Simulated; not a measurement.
# Co2N4C2, PBE +U with spin-orbit coupling: a self-consistent calculation at fixed positions

Program: an electronic-structure code (development build), plane waves with its own PAW datasets. The cell is strained, with displaced atoms. It was generated, and needn't be a real material.

## Input

Lengths are in Å, energies in eV and positions fractional. Keys for the starting density, mixing and convergence are left out.

```yaml
crystal:
  lattice:
    - [1.569617, 2.75995, 0.072597]
    - [-1.597176, 2.775862, 0.086101]
    - [-0.039468, 0.267782, 9.40683]
  atoms:
    - { symbol: Co, position: [0.984717, 0.012531, 0.502739], spin: 3, spin_axis: [-0.00419, 0.02845, 0.99959] }
    - { symbol: Co, position: [0.98287, 0.014461, 0.997113], spin: 3, spin_axis: [-0.00419, 0.02845, 0.99959] }
    - { symbol: "N", position: [0.666177, 0.673435, 0.386723] }
    - { symbol: "N", position: [0.330726, 0.326863, 0.882095] }
    - { symbol: "N", position: [0.67983, 0.669727, 0.118038] }
    - { symbol: "N", position: [0.32127, 0.32144, 0.620391] }
    - { symbol: C, position: [0.654804, 0.672569, 0.251592] }
    - { symbol: C, position: [0.34053, 0.324117, 0.754773] }
kpoints:
  mp_grid: { grid: [7, 6, 2], shift: [0.0, 0.5, 0.0] }
magnetization:
  noncollinear: true
  spin_orbit: true
scf:
  occupations: { method: gaussian, width: 0.0422 }
hamiltonian:
  pseudopotentials: { kind: paw_fr }
  xc: pbe
  hubbard:
    projectors: all-electron-ortho-atomic
    sites: [{ species: Co, l: d, u_eff: 4.77 }]
basis:
  ecutwfc: 420
```

## Result

- Free energy: -12285.3641 eV per cell, -1535.6705 eV per atom (its zero depends on the PAW datasets)
- Energy extrapolated to zero smearing: -12285.3641 eV per cell
- Valence electrons: 62
- k-points at the start of the run: 84
- Spin: spinor wavefunctions
- Total spin moment of the cell: about (0.0, 0.0, 0.0) μB

Electrons near each atom are the smooth valence density's integral over a sphere (radii in Å: Co 1.39, N 1.02, C 1.06). The spheres may overlap, only waves up to 11 Å⁻¹ are summed, and the values aren't ionic charges. The spin moments are the program's own, under a smooth weight round each atom that overlaps its neighbours', so an atom can show some of a neighbour's spin and they needn't add up to the total.

| Atom | Electrons | Spin moment (x, y, z), μB |
|---|---|---|
| Co 1 | 16.50 | 0.60, -2.14, 1.13 |
| Co 2 | 16.49 | -0.60, 2.14, -1.13 |
| N 3 | 5.31 | 0.04, -0.13, 0.07 |
| N 4 | 5.49 | -0.04, 0.14, -0.08 |
| N 5 | 5.34 | -0.04, 0.13, -0.07 |
| N 6 | 5.32 | 0.04, -0.13, 0.07 |
| C 7 | 4.97 | 0.00, 0.00, 0.00 |
| C 8 | 5.21 | 0.00, 0.00, 0.00 |

Eigenvalues of the Hubbard occupation matrices (spin and orbital together):

- Co 1 3d: 0.04 0.14 0.17 0.98 0.98 0.99 0.99 0.99 1.00 1.00
- Co 2 3d: 0.04 0.14 0.18 0.98 0.99 0.99 0.99 0.99 1.00 1.00

Long-wave Fourier components of the smooth valence density, as the integral over the cell of the density times exp(-iG·r), in electrons:

| h k l | d, Å | Re | Im |
|---|---|---|---|
| 0 0 1 | 9.395 | 0.01 | 0.73 |
| 0 0 2 | 4.697 | 24.9 | 0.20 |
| 0 0 3 | 3.132 | -0.25 | 1.08 |
| 1 1 0 | 2.764 | 14.6 | 0.27 |
| 0 1 0 | 2.759 | 16.1 | -2.16 |
| 1 0 0 | 2.736 | 15.6 | 2.33 |
| 1 1 1 | 2.694 | -10.2 | 0.51 |
| 0 1 1 | 2.673 | 10.6 | 0.20 |
| 1 0 1 | 2.642 | 10.4 | 0.54 |
| 0 1 -1 | 2.623 | -10.6 | -0.78 |
| 1 0 -1 | 2.612 | -10.2 | -0.27 |
| 1 1 -1 | 2.612 | 9.80 | 0.20 |
| 1 1 2 | 2.444 | 23.0 | 0.51 |
| 0 1 2 | 2.417 | 23.0 | -1.70 |

This state isn't known to be the ground state.
